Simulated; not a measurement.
# Sr3Co2Cl2O5Pt, r2SCAN: a self-consistent calculation at fixed positions

Program: an electronic-structure code (development build), plane waves with its own PAW datasets. The cell is a crystal's, with a point defect. It was generated, and needn't be a real material.

## Input

Lengths are in Å, energies in eV and positions fractional. Keys for the starting density, mixing and convergence are left out.

```yaml
crystal:
  lattice:
    - [-0.056884, 4.006578, -0.022817]
    - [4.009374, -0.056884, 0.017097]
    - [1.924663, 2.043687, -12.177942]
  atoms:
    - { symbol: Sr, position: [0.503987, 0.479185, 0.001661] }
    - { symbol: Sr, position: [0.32772, 0.360007, 0.307922] }
    - { symbol: Sr, position: [0.600169, 0.660586, 0.709425] }
    - { symbol: Co, position: [0.078511, 0.078862, 0.85021] }
    - { symbol: Co, position: [0.901074, 0.943247, 0.164958] }
    - { symbol: Cl, position: [0.212637, 0.246029, 0.592684] }
    - { symbol: Cl, position: [0.782469, 0.793402, 0.39717] }
    - { symbol: O, position: [0.993915, 0.989143, 0.013347] }
    - { symbol: O, position: [0.596112, 0.107959, 0.814579] }
    - { symbol: O, position: [0.06022, 0.632122, 0.809027] }
    - { symbol: O, position: [0.433021, 0.888798, 0.185477] }
    - { symbol: O, position: [0.924021, 0.4589, 0.177295] }
    - { symbol: Pt, position: [0.771468, 0.171962, 0.502389] }
kpoints:
  mp_grid: { grid: [5, 5, 2], shift: [0.0, 0.0, 0.5] }
magnetization:
  spin_polarized: false
scf:
  occupations: { method: fermi_dirac }
  lower_state_search: "off"
hamiltonian:
  pseudopotentials: { kind: paw }
  xc: r2scan
basis:
  ecutwfc: 500
```

## Result

- Free energy: -38482.7044 eV per cell, -2960.2080 eV per atom (its zero depends on the PAW datasets)
- Energy extrapolated to zero smearing: -38482.5763 eV per cell
- Valence electrons: 126
- k-points at the start of the run: 25
- Spin: not polarised

Electrons near each atom are the smooth valence density's integral over a sphere (radii in Å: Sr 1.40, Co 1.39, Cl 1.28, O 0.95, Pt 1.40). The spheres may overlap, only waves up to 11 Å⁻¹ are summed, and the values aren't ionic charges.

| Atom | Electrons |
|---|---|
| Sr 1 | 7.93 |
| Sr 2 | 8.16 |
| Sr 3 | 8.28 |
| Co 4 | 16.71 |
| Co 5 | 17.14 |
| Cl 6 | 6.45 |
| Cl 7 | 6.54 |
| O 8 | 5.66 |
| O 9 | 5.67 |
| O 10 | 5.68 |
| O 11 | 5.68 |
| O 12 | 5.66 |
| Pt 13 | 17.42 |

Long-wave Fourier components of the smooth valence density, as its integral over the cell times exp(-iG·r), in electrons:

| h k l | d, Å | Re | Im |
|---|---|---|---|
| 0 0 1 | 12.174 | 8.91 | -1.03 |
| 0 0 2 | 6.087 | -7.42 | 0.54 |
| 0 0 3 | 4.058 | -36.9 | 0.37 |
| 0 1 0 | 3.960 | 24.4 | -11.1 |
| 1 0 1 | 3.959 | 19.2 | -12.3 |
| 0 1 1 | 3.950 | 14.3 | 10.9 |
| 1 0 0 | 3.945 | 19.1 | 14.6 |
| 1 0 2 | 3.608 | 8.58 | 12.1 |
| 0 1 -1 | 3.606 | 0.83 | 11.2 |
| 0 1 2 | 3.582 | 9.85 | -14.2 |
| 1 0 -1 | 3.576 | 3.09 | -8.84 |
| 1 0 3 | 3.110 | -14.4 | -12.0 |
| 0 1 -2 | 3.107 | -7.13 | -14.6 |
| 0 1 3 | 3.082 | -17.9 | 11.6 |

This state isn't known to be the ground state.
